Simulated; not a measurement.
# B, PBE: a self-consistent calculation at fixed positions

Program: an electronic-structure code (development build), plane waves with its own PAW datasets. The system is an isolated atom, molecule or cluster in a periodic box.

## Input

Lengths are in Å, energies in eV and positions fractional. Keys for the starting density, mixing and convergence are left out.

```yaml
crystal:
  lattice:
    - [9.349725, 0.0, 0.0]
    - [0.0, 7.770464, 0.0]
    - [0.0, 0.0, 6.673074]
  atoms:
    - { symbol: B, position: [0.300512, 0.417269, 0.472193] }
kpoints:
  mp_grid: { grid: [1, 1, 1], shift: [0.0, 0.0, 0.0] }
magnetization:
  spin_polarized: false
scf:
  occupations: { method: fermi_dirac }
  lower_state_search: "off"
hamiltonian:
  pseudopotentials: { kind: paw }
  xc: pbe
basis:
  ecutwfc: 420
```

## Result

- Free energy: -149.4741 eV per cell, -149.4741 eV per atom (its zero depends on the PAW datasets)
- Energy extrapolated to zero smearing: -149.3396 eV per cell
- Valence electrons: 3
- k-points at the start of the run: 1
- Spin: not polarised

Electrons near each atom are the smooth valence density's integral over a sphere (radii in Å: B 1.15). The spheres may overlap, only waves up to 11 Å⁻¹ are summed, and the values aren't ionic charges.

| Atom | Electrons |
|---|---|
| B 1 | 1.88 |

Long-wave Fourier components of the smooth valence density, as its integral over the cell times exp(-iG·r), in electrons:

| h k l | d, Å | Re | Im |
|---|---|---|---|
| 1 0 0 | 9.350 | -0.84 | -2.54 |
| 0 1 0 | 7.771 | -2.22 | -1.27 |
| 0 0 1 | 6.673 | -2.41 | -0.42 |
| 1 1 0 | 5.976 | -0.46 | 2.25 |
| 1 -1 0 | 5.976 | 1.71 | 1.54 |
| 1 0 1 | 5.432 | 0.31 | 2.17 |
| 1 0 -1 | 5.432 | 1.04 | 1.94 |
| 0 1 1 | 5.062 | 1.62 | 1.35 |
| 0 1 -1 | 5.062 | 1.98 | 0.71 |
| 2 0 0 | 4.675 | -1.57 | 1.16 |
| 1 1 1 | 4.452 | 0.70 | -1.77 |
| 1 1 -1 | 4.452 | 0.05 | -1.90 |
| 1 -1 1 | 4.452 | -1.17 | -1.50 |
| 1 -1 -1 | 4.452 | -1.61 | -1.01 |

This state isn't known to be the ground state.
